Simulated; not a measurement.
# Sn2Eu2Ru2LiO6Ag3, PBE: a self-consistent calculation at fixed positions

Program: an electronic-structure code (development build), plane waves with its own PAW datasets. The cell is a stack of two films. It was generated, and needn't be a real material.

## Input

Lengths are in Å, energies in eV and positions fractional. Keys for the starting density, mixing and convergence are left out.

```yaml
crystal:
  lattice:
    - [4.832051, 0.012631, 0.15793]
    - [-2.401631, 4.204795, -0.05386]
    - [0.467554, 0.085397, 14.35848]
  atoms:
    - { symbol: Sn, position: [0.803883, 0.935964, 0.163325] }
    - { symbol: Sn, position: [0.102743, 0.594523, 0.376079] }
    - { symbol: Eu, position: [0.101803, 0.60867, 0.051019] }
    - { symbol: Eu, position: [0.469151, 0.275756, 0.262501] }
    - { symbol: Ru, position: [0.04702, 0.734097, 0.619774] }
    - { symbol: Ru, position: [0.39312, 0.398012, 0.620302] }
    - { symbol: Li, position: [0.693803, 0.053079, 0.628427] }
    - { symbol: O, position: [0.058129, 0.415614, 0.5448] }
    - { symbol: O, position: [0.378023, 0.723505, 0.699352] }
    - { symbol: O, position: [0.404923, 0.095788, 0.542193] }
    - { symbol: O, position: [0.712498, 0.389305, 0.701756] }
    - { symbol: O, position: [0.051954, 0.02571, 0.712061] }
    - { symbol: O, position: [0.744088, 0.742085, 0.543398] }
    - { symbol: Ag, position: [0.714251, 0.381063, 0.88505] }
    - { symbol: Ag, position: [0.061171, 0.055305, 0.877993] }
    - { symbol: Ag, position: [0.372999, 0.695718, 0.880129] }
kpoints:
  mp_grid: { grid: [4, 4, 2], shift: [0.5, 0.0, 0.0] }
magnetization:
  spin_polarized: false
scf:
  occupations: { method: fermi_dirac }
  lower_state_search: "off"
hamiltonian:
  pseudopotentials: { kind: paw }
  xc: pbe
basis:
  ecutwfc: 420
```

## Result

- Free energy: -67700.1666 eV per cell, -4231.2604 eV per atom (its zero depends on the PAW datasets)
- Energy extrapolated to zero smearing: -67699.1368 eV per cell
- Valence electrons: 190
- k-points at the start of the run: 16
- Spin: not polarised

Electrons near each atom are the smooth valence density's integral over a sphere (radii in Å: Sn 1.40, Eu 1.40, Ru 1.40, Li 1.40, O 0.95, Ag 1.40). The spheres may overlap, only waves up to 11 Å⁻¹ are summed, and the values aren't ionic charges.

| Atom | Electrons |
|---|---|
| Sn 1 | 12.37 |
| Sn 2 | 12.03 |
| Eu 3 | 14.76 |
| Eu 4 | 14.75 |
| Ru 5 | 16.11 |
| Ru 6 | 15.91 |
| Li 7 | 4.28 |
| O 8 | 5.68 |
| O 9 | 5.66 |
| O 10 | 5.68 |
| O 11 | 5.63 |
| O 12 | 5.61 |
| O 13 | 5.66 |
| Ag 14 | 18.07 |
| Ag 15 | 18.06 |
| Ag 16 | 18.13 |

Long-wave Fourier components of the smooth valence density, as its integral over the cell times exp(-iG·r), in electrons:

| h k l | d, Å | Re | Im |
|---|---|---|---|
| 0 0 1 | 14.335 | 5.77 | 40.5 |
| 0 0 2 | 7.167 | -2.52 | -2.42 |
| 0 0 3 | 4.778 | -3.61 | 53.3 |
| 0 1 0 | 4.211 | -21.0 | 8.85 |
| 1 0 0 | 4.196 | 11.1 | -16.2 |
| 1 -1 0 | 4.176 | -4.37 | -14.7 |
| 1 0 1 | 4.097 | 12.1 | 9.10 |
| 1 -1 1 | 4.065 | -2.10 | 16.6 |
| 0 1 1 | 4.053 | 2.38 | -1.62 |
| 0 1 -1 | 4.027 | 11.8 | 5.97 |
| 1 0 -1 | 3.961 | -1.82 | 6.09 |
| 1 -1 -1 | 3.956 | -6.94 | 5.32 |
| 1 0 2 | 3.724 | 20.3 | -9.86 |
| 1 -1 2 | 3.691 | -18.3 | -6.04 |

This state isn't known to be the ground state.
